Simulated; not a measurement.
# Cs, ωPBEh: a self-consistent calculation at fixed positions

Program: an electronic-structure code (development build), plane waves with its own PAW datasets. The system is an isolated atom, molecule or cluster in a periodic box.

## Input

Lengths are in Å, energies in eV and positions fractional. Keys for the starting density, mixing and convergence are left out.

```yaml
crystal:
  lattice:
    - [7.54878, 0.0, 0.0]
    - [0.0, 7.555778, 0.0]
    - [0.0, 0.0, 7.864291]
  atoms:
    - { symbol: Cs, position: [0.5, 0.5, 0.5], spin: 1.0 }
kpoints:
  mp_grid: { grid: [1, 1, 1], shift: [0, 0, 0] }
magnetization:
  spin_polarized: true
scf:
  occupations: { method: fermi_dirac, width: 0.0997 }
hamiltonian:
  pseudopotentials: { kind: paw }
  xc: wpbeh
basis:
  ecutwfc: 420
```

## Result

- Free energy: -5671.5226 eV per cell, -5671.5226 eV per atom (its zero depends on the PAW datasets)
- Energy extrapolated to zero smearing: -5671.4852 eV per cell
- Valence electrons: 9
- k-points at the start of the run: 1
- Spin: collinear
- Total spin moment of the cell: about 0.8 μB

Electrons near each atom are the smooth valence density's integral over a sphere (radii in Å: Cs 1.40). The spheres may overlap, only waves up to 11 Å⁻¹ are summed, and the values aren't ionic charges. The spin moments are the program's own, from other spheres that don't overlap.

| Atom | Electrons | Spin moment, μB |
|---|---|---|
| Cs 1 | 6.65 | 0.41 |

Long-wave Fourier components of the smooth valence density, as its integral over the cell times exp(-iG·r), in electrons:

| h k l | d, Å | Re | Im |
|---|---|---|---|
| 0 0 1 | 7.864 | -7.18 | 0.00 |
| 0 1 0 | 7.556 | -7.04 | 0.00 |
| 1 0 0 | 7.549 | -7.04 | 0.00 |
| 0 1 1 | 5.449 | 6.01 | 0.00 |
| 0 1 -1 | 5.449 | 6.01 | 0.00 |
| 1 0 1 | 5.446 | 6.01 | 0.00 |
| 1 0 -1 | 5.446 | 6.01 | 0.00 |
| 1 1 0 | 5.340 | 5.93 | 0.00 |
| 1 -1 0 | 5.340 | 5.93 | 0.00 |
| 1 1 1 | 4.418 | -5.14 | 0.00 |
| 1 1 -1 | 4.418 | -5.14 | 0.00 |
| 1 -1 1 | 4.418 | -5.14 | 0.00 |
| 1 -1 -1 | 4.418 | -5.14 | 0.00 |
| 0 0 2 | 3.932 | 4.59 | 0.00 |

This state isn't known to be the ground state.
